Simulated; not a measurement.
# TaGa3, PBE: a self-consistent calculation at fixed positions

Program: an electronic-structure code (development build), plane waves with its own PAW datasets. The cell is strained, with displaced atoms. It was generated, and needn't be a real material.

## Input

Lengths are in Å, energies in eV and positions fractional. Keys for the starting density, mixing and convergence are left out.

```yaml
crystal:
  lattice:
    - [0.012968, 3.882431, -0.020448]
    - [3.935616, 0.012968, -0.001614]
    - [1.976142, 1.971142, -4.47094]
  atoms:
    - { symbol: Ta, position: [0.916866, 0.904733, 0.018143] }
    - { symbol: Ga, position: [0.665823, 0.205151, 0.551424] }
    - { symbol: Ga, position: [0.36992, 0.704999, 0.447341] }
    - { symbol: Ga, position: [0.503503, 0.41939, 0.072934] }
kpoints:
  mp_grid: { grid: [5, 5, 4], shift: [0.5, 0.5, 0.0] }
magnetization:
  spin_polarized: false
scf:
  occupations: { method: fermi_dirac }
  lower_state_search: "off"
hamiltonian:
  pseudopotentials: { kind: paw }
  xc: pbe
basis:
  ecutwfc: 420
```

## Result

- Free energy: -21279.3050 eV per cell, -5319.8262 eV per atom (its zero depends on the PAW datasets)
- Energy extrapolated to zero smearing: -21279.2939 eV per cell
- Valence electrons: 52
- k-points at the start of the run: 51
- Spin: not polarised

Electrons near each atom are the smooth valence density's integral over a sphere (radii in Å: Ta 1.40, Ga 1.40). The spheres may overlap, only waves up to 11 Å⁻¹ are summed, and the values aren't ionic charges.

| Atom | Electrons |
|---|---|
| Ta 1 | 11.33 |
| Ga 2 | 12.27 |
| Ga 3 | 12.55 |
| Ga 4 | 12.44 |

Long-wave Fourier components of the smooth valence density, as its integral over the cell times exp(-iG·r), in electrons:

| h k l | d, Å | Re | Im |
|---|---|---|---|
| 0 0 1 | 4.460 | -1.50 | -5.90 |
| 0 1 1 | 3.602 | 3.26 | 5.04 |
| 0 1 0 | 3.600 | -2.14 | -0.30 |
| 1 0 1 | 3.573 | 4.55 | 7.13 |
| 1 0 0 | 3.546 | -14.9 | 5.61 |
| 1 1 1 | 2.773 | -4.51 | 2.43 |
| 1 -1 0 | 2.755 | 0.61 | 0.57 |
| 0 1 2 | 2.373 | -12.1 | 2.02 |
| 1 0 2 | 2.373 | 0.01 | 7.68 |
| 0 1 -1 | 2.371 | -5.87 | -4.76 |
| 1 1 2 | 2.364 | 25.4 | 3.11 |
| 1 -1 1 | 2.351 | 22.5 | -13.0 |
| 1 0 -1 | 2.349 | 9.28 | -2.07 |
| 1 1 0 | 2.346 | 21.1 | 9.80 |

This state isn't known to be the ground state.
